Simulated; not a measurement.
# Se2Rb4N6, a composed functional: a self-consistent calculation at fixed positions

Program: an electronic-structure code (development build), plane waves with its own PAW datasets. The cell is a known structure type with other elements put in, at an estimated volume. It was generated, and needn't be a real material.

## Input

Lengths are in Å, energies in eV and positions fractional. Keys for the starting density, mixing and convergence are left out.

```yaml
crystal:
  lattice:
    - [6.023653, 3.478152, 0.0]
    - [6.023653, -3.478152, 0.0]
    - [0.0, 0.0, -5.855146]
  atoms:
    - { symbol: Se, position: [0.366, 0.634, 0.0] }
    - { symbol: Se, position: [0.634, 0.366, 0.5] }
    - { symbol: Rb, position: [0.986, 0.348, 0.062] }
    - { symbol: Rb, position: [0.014, 0.652, 0.562] }
    - { symbol: Rb, position: [0.652, 0.014, 0.062] }
    - { symbol: Rb, position: [0.348, 0.986, 0.562] }
    - { symbol: "N", position: [0.324, 0.676, 0.616] }
    - { symbol: "N", position: [0.676, 0.324, 0.116] }
    - { symbol: "N", position: [0.903, 0.397, 0.594] }
    - { symbol: "N", position: [0.097, 0.603, 0.094] }
    - { symbol: "N", position: [0.603, 0.097, 0.594] }
    - { symbol: "N", position: [0.397, 0.903, 0.094] }
kpoints:
  mp_grid: { grid: [3, 3, 3], shift: [0.0, 0.0, 0.5] }
magnetization:
  spin_polarized: false
scf:
  occupations: { method: cold, width: 0.0138 }
  lower_state_search: "off"
hamiltonian:
  pseudopotentials: { kind: paw }
  xc: { exchange: { rpbe: 0.16, rpw86: 0.84 }, correlation: lda }
basis:
  ecutwfc: 420
```

## Result

- Free energy: -26787.4741 eV per cell, -2232.2895 eV per atom (its zero depends on the PAW datasets)
- Energy extrapolated to zero smearing: -26787.4740 eV per cell
- Valence electrons: 98
- k-points at the start of the run: 8
- Spin: not polarised

Electrons near each atom are the smooth valence density's integral over a sphere (radii in Å: Se 1.40, Rb 1.40, N 1.02). The spheres may overlap, only waves up to 11 Å⁻¹ are summed, and the values aren't ionic charges.

| Atom | Electrons |
|---|---|
| Se 1 | 14.87 |
| Se 2 | 14.87 |
| Rb 3 | 7.67 |
| Rb 4 | 7.67 |
| Rb 5 | 7.67 |
| Rb 6 | 7.67 |
| N 7 | 4.59 |
| N 8 | 4.59 |
| N 9 | 4.57 |
| N 10 | 4.57 |
| N 11 | 4.57 |
| N 12 | 4.57 |

Long-wave Fourier components of the smooth valence density, as its integral over the cell times exp(-iG·r), in electrons:

| h k l | d, Å | Re | Im |
|---|---|---|---|
| 0 1 0 | 6.024 | -16.7 | 0.00 |
| 1 0 0 | 6.024 | -16.7 | 0.00 |
| 1 1 0 | 6.024 | 17.2 | 0.00 |
| 0 1 1 | 4.199 | -3.41 | 11.8 |
| 0 1 -1 | 4.199 | 3.41 | 11.8 |
| 1 0 1 | 4.199 | 3.41 | -11.8 |
| 1 0 -1 | 4.199 | -3.41 | -11.8 |
| 1 -1 0 | 3.478 | -35.4 | 0.00 |
| 1 2 0 | 3.478 | -27.6 | 0.00 |
| 2 1 0 | 3.478 | -27.6 | 0.00 |
| 0 2 0 | 3.012 | 3.21 | 0.00 |
| 2 0 0 | 3.012 | 3.21 | 0.00 |
| 2 2 0 | 3.012 | 8.27 | 0.00 |
| 1 -1 1 | 2.990 | 1.02 | 28.5 |

This state isn't known to be the ground state.
